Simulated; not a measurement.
# Zr2Si2S2, PBE: a self-consistent calculation at fixed positions

Program: an electronic-structure code (development build), plane waves with its own PAW datasets. The cell is a crystal's, with a point defect. It was generated, and needn't be a real material.

## Input

Lengths are in Å, energies in eV and positions fractional. Keys for the starting density, mixing and convergence are left out.

```yaml
crystal:
  lattice:
    - [3.546821, -0.001882, -0.024716]
    - [-0.001882, 3.54357, 0.019683]
    - [-0.056185, 0.044745, 7.972594]
  atoms:
    - { symbol: Zr, position: [0.027285, 0.963755, 0.002287] }
    - { symbol: Si, position: [0.478357, 0.522773, 0.991991] }
    - { symbol: S, position: [0.09473, 0.509892, 0.637579] }
    - { symbol: S, position: [0.534522, 0.951105, 0.37828] }
    - { symbol: Si, position: [0.03796, 0.549065, 0.268843] }
    - { symbol: Zr, position: [0.519547, 0.003881, 0.738162] }
kpoints:
  mp_grid: { grid: [5, 5, 3], shift: [0.5, 0.5, 0.5] }
magnetization:
  spin_polarized: false
scf:
  occupations: { method: fermi_dirac }
  lower_state_search: "off"
hamiltonian:
  pseudopotentials: { kind: paw }
  xc: pbe
total_charge: 1
basis:
  ecutwfc: 420
```

## Result

- Free energy: -11456.0563 eV per cell, -1909.3427 eV per atom (its zero depends on the PAW datasets)
- Energy extrapolated to zero smearing: -11456.0026 eV per cell
- Valence electrons: 43
- k-points at the start of the run: 38
- Spin: not polarised

Electrons near each atom are the smooth valence density's integral over a sphere (radii in Å: Zr 1.40, Si 1.40, S 1.32). The spheres may overlap, only waves up to 11 Å⁻¹ are summed, and the values aren't ionic charges.

| Atom | Electrons |
|---|---|
| Zr 1 | 10.62 |
| Si 2 | 3.95 |
| S 3 | 5.37 |
| S 4 | 5.15 |
| Si 5 | 3.07 |
| Zr 6 | 10.26 |

Long-wave Fourier components of the smooth valence density, as its integral over the cell times exp(-iG·r), in electrons:

| h k l | d, Å | Re | Im |
|---|---|---|---|
| 0 0 1 | 7.972 | 5.60 | 7.74 |
| 0 0 2 | 3.986 | 0.02 | -0.63 |
| 1 0 0 | 3.547 | -0.64 | -2.15 |
| 0 1 0 | 3.543 | 10.7 | 3.42 |
| 1 0 -1 | 3.257 | 5.19 | 3.19 |
| 0 1 1 | 3.251 | 5.59 | 4.25 |
| 0 1 -1 | 3.225 | 3.49 | -2.32 |
| 1 0 1 | 3.224 | 6.52 | -4.60 |
| 1 0 -2 | 2.668 | 9.86 | 1.92 |
| 0 1 2 | 2.663 | -0.26 | 4.18 |
| 0 0 3 | 2.657 | 10.3 | -4.81 |
| 0 1 -2 | 2.634 | 0.69 | -1.69 |
| 1 0 2 | 2.631 | 6.77 | -4.28 |
| 1 -1 0 | 2.508 | -3.46 | 0.58 |

This state isn't known to be the ground state.
